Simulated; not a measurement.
# Sr2Ti2O6, PBE +U: a self-consistent calculation at fixed positions

Program: an electronic-structure code (development build), plane waves with its own PAW datasets. The cell matches entry 1512124 of the Crystallography Open Database, at 1.048 times its volume per atom.

## Input

Lengths are in Å, energies in eV and positions fractional. Keys for the starting density, mixing and convergence are left out.

```yaml
crystal:
  lattice:
    - [3.96056893, 3.96056893, 0.0]
    - [0.0, 3.96056893, 3.96056893]
    - [3.96056893, 0.0, 3.96056893]
  atoms:
    - { symbol: Sr, position: [0.25, 0.25, 0.25] }
    - { symbol: Sr, position: [0.75, 0.75, 0.75] }
    - { symbol: Ti, position: [0.0, 0.0, 0.0] }
    - { symbol: Ti, position: [0.5, 0.5, 0.5] }
    - { symbol: O, position: [0.25, 0.75, 0.25] }
    - { symbol: O, position: [0.75, 0.25, 0.75] }
    - { symbol: O, position: [0.25, 0.25, 0.75] }
    - { symbol: O, position: [0.75, 0.75, 0.25] }
    - { symbol: O, position: [0.25, 0.75, 0.75] }
    - { symbol: O, position: [0.75, 0.25, 0.25] }
kpoints:
  mp_grid: { grid: [4, 4, 4], shift: [0.0, 0.0, 0.0] }
magnetization:
  spin_polarized: false
scf:
  occupations: { method: fermi_dirac, width: 0.0671 }
hamiltonian:
  pseudopotentials: { kind: paw }
  xc: pbe
  hubbard:
    projectors: all-electron-ortho-atomic
    sites: [{ species: Ti, l: d, u_eff: 1.23 }]
basis:
  ecutwfc: 420
```

## Result

- Free energy: -15506.7693 eV per cell, -1550.6769 eV per atom (its zero depends on the PAW datasets)
- Energy extrapolated to zero smearing: -15506.7693 eV per cell
- Valence electrons: 80
- k-points at the start of the run: 8
- Spin: not polarised

Electrons near each atom are the smooth valence density's integral over a sphere (radii in Å: Sr 1.40, Ti 1.40, O 0.95). The spheres may overlap, only waves up to 11 Å⁻¹ are summed, and the values aren't ionic charges.

| Atom | Electrons |
|---|---|
| Sr 1 | 8.03 |
| Sr 2 | 8.03 |
| Ti 3 | 11.80 |
| Ti 4 | 11.80 |
| O 5 | 5.72 |
| O 6 | 5.72 |
| O 7 | 5.72 |
| O 8 | 5.72 |
| O 9 | 5.72 |
| O 10 | 5.72 |

Eigenvalues of the Hubbard occupation matrices (for one spin):

- Ti 3 3d: 0.19 0.19 0.19 0.29 0.29
- Ti 4 3d: 0.19 0.19 0.19 0.29 0.29

Long-wave Fourier components of the smooth valence density, as its integral over the cell times exp(-iG·r), in electrons:

| h k l | d, Å | Re | Im |
|---|---|---|---|
| 1 0 1 | 3.961 | 15.2 | 0.00 |
| 1 1 0 | 3.961 | 15.2 | 0.00 |
| 0 1 1 | 3.961 | 15.2 | 0.00 |
| 0 1 -1 | 2.800 | 13.3 | 0.00 |
| 1 2 1 | 2.800 | 13.3 | 0.00 |
| 1 -1 0 | 2.800 | 13.3 | 0.00 |
| 1 0 -1 | 2.800 | 13.3 | 0.00 |
| 1 1 2 | 2.800 | 13.3 | 0.00 |
| 2 1 1 | 2.800 | 13.3 | 0.00 |
| 0 2 0 | 2.287 | -16.6 | 0.00 |
| 0 0 2 | 2.287 | -16.6 | 0.00 |
| 2 0 0 | 2.287 | -16.6 | 0.00 |
| 2 2 2 | 2.287 | -16.6 | 0.00 |
| 2 0 2 | 1.980 | 31.8 | 0.00 |

This state isn't known to be the ground state.
